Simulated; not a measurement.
# Ni2FeB6N6, PBEsol +U: a self-consistent calculation at fixed positions

Program: an electronic-structure code (development build), plane waves with its own PAW datasets. The cell is a slab in vacuum. It was generated, and needn't be a real material.

## Input

Lengths are in Å, energies in eV and positions fractional. Keys for the starting density, mixing and convergence are left out.

```yaml
crystal:
  lattice:
    - [7.232915, 0.0, 0.0]
    - [3.619285, -6.270765, 0.0]
    - [0.0, 0.0, 16.069906]
  atoms:
    - { symbol: Ni, position: [0.695432, 0.698234, 0.21953], spin: 2.0 }
    - { symbol: Ni, position: [0.368659, 0.362141, 0.127936], spin: 2.0 }
    - { symbol: Fe, position: [0.031462, 0.031908, 0.032141], spin: 4.0 }
    - { symbol: B, position: [0.495892, 0.488836, 0.332731] }
    - { symbol: B, position: [0.112465, 0.496069, 0.33275] }
    - { symbol: B, position: [0.906972, 0.906849, 0.105197] }
    - { symbol: B, position: [0.282205, 0.904719, 0.104375] }
    - { symbol: B, position: [0.491777, 0.105345, 0.333503] }
    - { symbol: B, position: [0.900096, 0.288881, 0.103974] }
    - { symbol: "N", position: [0.576169, 0.569668, 0.287508] }
    - { symbol: "N", position: [0.950321, 0.574938, 0.289153] }
    - { symbol: "N", position: [0.825085, 0.827417, 0.148478] }
    - { symbol: "N", position: [0.444128, 0.827505, 0.148292] }
    - { symbol: "N", position: [0.572091, 0.953049, 0.289276] }
    - { symbol: "N", position: [0.8212, 0.447596, 0.14927] }
kpoints:
  mp_grid: { grid: [3, 3, 1], shift: [0.0, 0.0, 0.0] }
magnetization:
  spin_polarized: true
scf:
  occupations: { method: fermi_dirac }
hamiltonian:
  pseudopotentials: { kind: paw }
  xc: pbesol
  hubbard:
    projectors: all-electron-ortho-atomic
    sites:
      - { species: Fe, l: d, u_eff: 6.57 }
      - { species: Ni, l: d, u_eff: 2.24 }
basis:
  ecutwfc: 420
```

## Result

- Free energy: -19215.7051 eV per cell, -1281.0470 eV per atom (its zero depends on the PAW datasets)
- Energy extrapolated to zero smearing: -19215.6186 eV per cell
- Valence electrons: 100
- k-points at the start of the run: 5
- Spin: collinear
- Total spin moment of the cell: about 3.9 μB

Electrons near each atom are the smooth valence density's integral over a sphere (radii in Å: Ni 1.38, Fe 1.40, B 1.15, N 1.02). The spheres may overlap, only waves up to 11 Å⁻¹ are summed, and the values aren't ionic charges. The spin moments are the program's own, from other spheres that don't overlap.

| Atom | Electrons | Spin moment, μB |
|---|---|---|
| Ni 1 | 18.51 | 0.24 |
| Ni 2 | 16.59 | 1.03 |
| Fe 3 | 15.71 | 2.52 |
| B 4 | 3.44 | 0.01 |
| B 5 | 3.48 | 0.01 |
| B 6 | 3.90 | -0.02 |
| B 7 | 3.86 | -0.05 |
| B 8 | 3.67 | 0.01 |
| B 9 | 3.85 | -0.05 |
| N 10 | 5.03 | 0.00 |
| N 11 | 5.02 | -0.01 |
| N 12 | 5.01 | -0.01 |
| N 13 | 5.02 | -0.01 |
| N 14 | 5.10 | -0.01 |
| N 15 | 5.03 | -0.01 |

Long-wave Fourier components of the smooth valence density, as its integral over the cell times exp(-iG·r), in electrons:

| h k l | d, Å | Re | Im |
|---|---|---|---|
| 0 0 1 | 16.070 | 38.8 | -72.8 |
| 0 0 2 | 8.035 | -21.6 | -37.5 |
| 0 1 0 | 6.271 | -5.05 | 11.2 |
| 1 1 0 | 6.267 | -10.5 | -6.48 |
| 1 0 0 | 6.264 | -6.02 | 11.7 |
| 0 1 1 | 5.842 | 25.3 | 9.21 |
| 0 1 -1 | 5.842 | -4.74 | -18.6 |
| 1 1 1 | 5.839 | 6.53 | 17.8 |
| 1 1 -1 | 5.839 | 15.9 | -21.9 |
| 1 0 1 | 5.837 | 25.2 | 10.3 |
| 1 0 -1 | 5.837 | -5.58 | -19.0 |
| 0 0 3 | 5.357 | -8.82 | -6.15 |
| 0 1 2 | 4.944 | 20.4 | -21.4 |
| 0 1 -2 | 4.944 | 25.1 | -21.2 |

This state isn't known to be the ground state.
